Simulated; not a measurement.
# In2Co3S2, PBE with spin-orbit coupling: a self-consistent calculation at fixed positions

Program: an electronic-structure code (development build), plane waves with its own PAW datasets. The cell matches entry 7221270 of the Crystallography Open Database, at 1.030 times its volume per atom.

## Input

Lengths are in Å, energies in eV and positions fractional. Keys for the starting density, mixing and convergence are left out.

```yaml
crystal:
  lattice:
    - [5.54737499, 0.0, 0.0]
    - [2.9486897, 4.69879254, 0.0]
    - [2.9486897, 1.63078545, 4.40671488]
  atoms:
    - { symbol: In, position: [0.0, 0.0, 0.0] }
    - { symbol: Co, position: [0.5, 0.0, 0.0], spin: 3, spin_axis: [0.53155, 0.29397, 0.79438] }
    - { symbol: Co, position: [0.0, 0.5, 0.0], spin: 3, spin_axis: [0.53155, 0.29397, 0.79438] }
    - { symbol: Co, position: [0.0, 0.0, 0.5], spin: 3, spin_axis: [0.53155, 0.29397, 0.79438] }
    - { symbol: S, position: [0.279, 0.279, 0.279] }
    - { symbol: S, position: [0.721, 0.721, 0.721] }
    - { symbol: In, position: [0.5, 0.5, 0.5] }
kpoints:
  mp_grid: { grid: [4, 4, 4], shift: [0.5, 0.5, 0.5] }
magnetization:
  noncollinear: true
  spin_orbit: true
scf:
  occupations: { method: fermi_dirac }
hamiltonian:
  pseudopotentials: { kind: paw_fr }
  xc: pbe
basis:
  ecutwfc: 420
```

## Result

- Free energy: -28385.1511 eV per cell, -4055.0216 eV per atom (its zero depends on the PAW datasets)
- Energy extrapolated to zero smearing: -28385.0579 eV per cell
- Valence electrons: 89
- k-points at the start of the run: 32
- Spin: spinor wavefunctions
- Total spin moment of the cell: about (0.1, 0.1, 0.2) μB

Electrons near each atom are the smooth valence density's integral over a sphere (radii in Å: In 1.40, Co 1.39, S 1.32). The spheres may overlap, only waves up to 11 Å⁻¹ are summed, and the values aren't ionic charges. The spin moments are the program's own, under a smooth weight round each atom that overlaps its neighbours', so an atom can show some of a neighbour's spin and they needn't add up to the total.

| Atom | Electrons | Spin moment (x, y, z), μB |
|---|---|---|
| In 1 | 11.42 | 0.00, 0.00, 0.00 |
| Co 2 | 17.06 | 0.04, 0.02, 0.06 |
| Co 3 | 17.06 | 0.04, 0.03, 0.06 |
| Co 4 | 17.06 | 0.03, 0.02, 0.06 |
| S 5 | 5.52 | 0.00, 0.00, 0.00 |
| S 6 | 5.52 | 0.00, 0.00, 0.00 |
| In 7 | 11.55 | 0.00, 0.00, 0.00 |

Long-wave Fourier components of the smooth valence density, as its integral over the cell times exp(-iG·r), in electrons:

| h k l | d, Å | Re | Im |
|---|---|---|---|
| 1 1 1 | 4.600 | -40.1 | 0.00 |
| 0 1 0 | 4.407 | 13.2 | 0.00 |
| 1 0 0 | 4.407 | 13.2 | 0.00 |
| 0 0 1 | 4.407 | 13.2 | 0.00 |
| 0 1 1 | 3.856 | -2.62 | 0.00 |
| 1 0 1 | 3.856 | -2.62 | 0.00 |
| 1 1 0 | 3.856 | -2.62 | 0.00 |
| 1 2 1 | 2.771 | 5.22 | 0.00 |
| 2 1 1 | 2.771 | 5.22 | 0.00 |
| 1 1 2 | 2.771 | 5.22 | 0.00 |
| 1 -1 0 | 2.685 | 5.83 | 0.00 |
| 0 1 -1 | 2.685 | 5.83 | 0.00 |
| 1 0 -1 | 2.685 | 5.83 | 0.00 |
| 1 2 2 | 2.373 | 8.37 | 0.00 |

This state isn't known to be the ground state.
